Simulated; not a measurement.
# F6KRb3, a composed functional: a self-consistent calculation at fixed positions

Program: an electronic-structure code (development build), plane waves with its own PAW datasets. The cell is a known structure type with other elements put in, then strained and with its atoms displaced. It was generated, and needn't be a real material.

## Input

Lengths are in Å, energies in eV and positions fractional. Keys for the starting density, mixing and convergence are left out.

```yaml
crystal:
  lattice:
    - [0.035197, 4.888779, 4.976541]
    - [4.864478, 0.052109, 4.959629]
    - [4.839215, 4.846604, 0.077372]
  atoms:
    - { symbol: F, position: [0.773948, 0.209885, 0.235155] }
    - { symbol: F, position: [0.211792, 0.763202, 0.257459] }
    - { symbol: F, position: [0.233981, 0.764376, 0.76265] }
    - { symbol: F, position: [0.768084, 0.221259, 0.766854] }
    - { symbol: F, position: [0.231157, 0.254123, 0.757166] }
    - { symbol: F, position: [0.778821, 0.770431, 0.226627] }
    - { symbol: K, position: [0.503057, 0.503164, 0.497792] }
    - { symbol: Rb, position: [0.271118, 0.236423, 0.262838] }
    - { symbol: Rb, position: [0.754747, 0.757699, 0.746958] }
    - { symbol: Rb, position: [0.991903, 0.992536, 0.017413] }
kpoints:
  mp_grid: { grid: [3, 3, 3], shift: [0.5, 0.0, 0.0] }
magnetization:
  spin_polarized: false
scf:
  occupations: { method: fermi_dirac }
  lower_state_search: "off"
hamiltonian:
  pseudopotentials: { kind: paw }
  xc: { exchange: r2scan, correlation: pbesol }
basis:
  ecutwfc: 500
```

## Result

- Free energy: -16269.5716 eV per cell, -1626.9572 eV per atom (its zero depends on the PAW datasets)
- Energy extrapolated to zero smearing: -16269.3951 eV per cell
- Valence electrons: 78
- k-points at the start of the run: 14
- Spin: not polarised

Electrons near each atom are the smooth valence density's integral over a sphere (radii in Å: F 0.96, K 1.40, Rb 1.40). The spheres may overlap, only waves up to 11 Å⁻¹ are summed, and the values aren't ionic charges.

| Atom | Electrons |
|---|---|
| F 1 | 6.65 |
| F 2 | 6.65 |
| F 3 | 6.63 |
| F 4 | 6.64 |
| F 5 | 6.63 |
| F 6 | 6.66 |
| K 7 | 7.87 |
| Rb 8 | 7.43 |
| Rb 9 | 7.43 |
| Rb 10 | 7.76 |

Long-wave Fourier components of the smooth valence density, as its integral over the cell times exp(-iG·r), in electrons:

| h k l | d, Å | Re | Im |
|---|---|---|---|
| 1 1 1 | 5.684 | 4.27 | 0.14 |
| 1 0 0 | 5.630 | 4.97 | 0.53 |
| 0 1 0 | 5.604 | 5.24 | 0.69 |
| 0 0 1 | 5.566 | 1.71 | -0.69 |
| 1 1 0 | 4.928 | 13.9 | 4.75 |
| 1 0 1 | 4.841 | 14.1 | 1.20 |
| 0 1 1 | 4.834 | 14.1 | -2.08 |
| 2 1 1 | 3.487 | 9.22 | -1.47 |
| 1 2 1 | 3.473 | 9.36 | 0.13 |
| 1 0 -1 | 3.430 | 8.74 | 2.99 |
| 1 1 2 | 3.424 | 8.64 | -2.23 |
| 0 1 -1 | 3.421 | 8.57 | 1.91 |
| 1 -1 0 | 3.417 | 9.31 | 0.61 |
| 2 2 1 | 2.989 | -1.16 | 1.68 |

This state isn't known to be the ground state.
